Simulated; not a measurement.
# La3NAl, r2SCAN: a self-consistent calculation at fixed positions

Program: an electronic-structure code (development build), plane waves with its own PAW datasets. The cell is a known structure type with other elements put in, at an estimated volume, with no exact symmetry. It was generated, and needn't be a real material.

## Input

Lengths are in Å, energies in eV and positions fractional. Keys for the starting density, mixing and convergence are left out.

```yaml
crystal:
  lattice:
    - [4.85744521, 0.02579542, -0.04394046]
    - [0.02579542, 4.95287096, -0.02731515]
    - [-0.04394046, -0.02731515, 4.79912317]
  atoms:
    - { symbol: La, position: [0.511382, 0.486483, 0.000304] }
    - { symbol: La, position: [0.994841, 0.50086, 0.491463] }
    - { symbol: La, position: [0.492712, 0.009349, 0.498519] }
    - { symbol: "N", position: [0.497935, 0.509867, 0.508276] }
    - { symbol: Al, position: [0.016418, 0.993527, 0.003474] }
kpoints:
  mp_grid: { grid: [4, 4, 4], shift: [0.5, 0.0, 0.0] }
magnetization:
  spin_polarized: false
scf:
  occupations: { method: fermi_dirac }
  lower_state_search: "off"
hamiltonian:
  pseudopotentials: { kind: paw }
  xc: r2scan
basis:
  ecutwfc: 500
```

## Result

- Free energy: -19723.0270 eV per cell, -3944.6054 eV per atom (its zero depends on the PAW datasets)
- Energy extrapolated to zero smearing: -19722.9916 eV per cell
- Valence electrons: 41
- k-points at the start of the run: 32
- Spin: not polarised

Electrons near each atom are the smooth valence density's integral over a sphere (radii in Å: La 1.40, N 1.02, Al 1.40). The spheres may overlap, only waves up to 11 Å⁻¹ are summed, and the values aren't ionic charges.

| Atom | Electrons |
|---|---|
| La 1 | 8.42 |
| La 2 | 8.40 |
| La 3 | 8.37 |
| N 4 | 5.02 |
| Al 5 | 1.98 |

Long-wave Fourier components of the smooth valence density, as its integral over the cell times exp(-iG·r), in electrons:

| h k l | d, Å | Re | Im |
|---|---|---|---|
| 0 1 0 | 4.952 | -9.95 | -0.66 |
| 1 0 0 | 4.857 | -9.88 | 0.17 |
| 0 0 1 | 4.798 | -9.79 | -0.27 |
| 1 1 0 | 3.486 | -0.19 | -0.26 |
| 0 1 -1 | 3.465 | -0.16 | -0.36 |
| 1 -1 0 | 3.450 | -0.22 | -1.30 |
| 1 0 -1 | 3.445 | -0.21 | 0.80 |
| 0 1 1 | 3.427 | -0.17 | -0.36 |
| 1 0 1 | 3.383 | -0.17 | -0.07 |
| 1 1 -1 | 2.848 | 7.81 | -0.15 |
| 1 -1 -1 | 2.808 | 7.50 | -0.72 |
| 1 -1 1 | 2.794 | 7.35 | 0.04 |
| 1 1 1 | 2.793 | 7.42 | 0.61 |
| 0 2 0 | 2.476 | 11.1 | -0.25 |

This state isn't known to be the ground state.
